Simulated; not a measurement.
# La4Au2, PBEsol: a self-consistent calculation at fixed positions

Program: an electronic-structure code (development build), plane waves with its own PAW datasets. The cell is a known structure type with other elements put in, then strained and with its atoms displaced. It was generated, and needn't be a real material.

## Input

Lengths are in Å, energies in eV and positions fractional. Keys for the starting density, mixing and convergence are left out.

```yaml
crystal:
  lattice:
    - [0.074857, -0.074157, 6.117601]
    - [3.979794, -3.743447, 3.151633]
    - [3.754601, 3.593111, -3.058365]
  atoms:
    - { symbol: La, position: [0.686547, 0.496881, 0.8318] }
    - { symbol: La, position: [0.195782, 0.189357, 0.533394] }
    - { symbol: La, position: [0.299073, 0.523141, 0.154043] }
    - { symbol: La, position: [0.833611, 0.783248, 0.463533] }
    - { symbol: Au, position: [0.226772, 0.041194, 0.98585] }
    - { symbol: Au, position: [0.738488, 0.998616, 0.971974] }
kpoints:
  mp_grid: { grid: [4, 4, 4], shift: [0.5, 0.5, 0.0] }
magnetization:
  spin_polarized: false
scf:
  occupations: { method: fermi_dirac }
  lower_state_search: "off"
hamiltonian:
  pseudopotentials: { kind: paw }
  xc: pbesol
basis:
  ecutwfc: 420
```

## Result

- Free energy: -50661.7245 eV per cell, -8443.6207 eV per atom (its zero depends on the PAW datasets)
- Energy extrapolated to zero smearing: -50661.5901 eV per cell
- Valence electrons: 82
- k-points at the start of the run: 32
- Spin: not polarised

Electrons near each atom are the smooth valence density's integral over a sphere (radii in Å: La 1.40, Au 1.40). The spheres may overlap, only waves up to 11 Å⁻¹ are summed, and the values aren't ionic charges.

| Atom | Electrons |
|---|---|
| La 1 | 8.31 |
| La 2 | 8.34 |
| La 3 | 8.30 |
| La 4 | 8.29 |
| Au 5 | 17.93 |
| Au 6 | 17.94 |

Long-wave Fourier components of the smooth valence density, as its integral over the cell times exp(-iG·r), in electrons:

| h k l | d, Å | Re | Im |
|---|---|---|---|
| 0 1 0 | 5.398 | 20.9 | -2.68 |
| 0 0 1 | 5.188 | 25.0 | 4.47 |
| 1 1 0 | 4.851 | -7.77 | 0.00 |
| 1 0 -1 | 4.741 | 2.63 | 0.83 |
| 1 1 -1 | 4.733 | -1.07 | 0.60 |
| 1 0 0 | 4.621 | 2.16 | -0.64 |
| 0 1 1 | 3.864 | 21.6 | 0.21 |
| 0 1 -1 | 3.628 | 14.6 | -6.62 |
| 1 2 0 | 3.060 | -16.4 | 0.54 |
| 2 1 -1 | 3.057 | -7.86 | -0.09 |
| 1 -1 -1 | 2.975 | -7.54 | 1.49 |
| 1 2 -1 | 2.969 | 6.83 | 1.22 |
| 1 1 1 | 2.954 | 11.2 | -0.14 |
| 1 0 -2 | 2.930 | 16.2 | -1.44 |

This state isn't known to be the ground state.
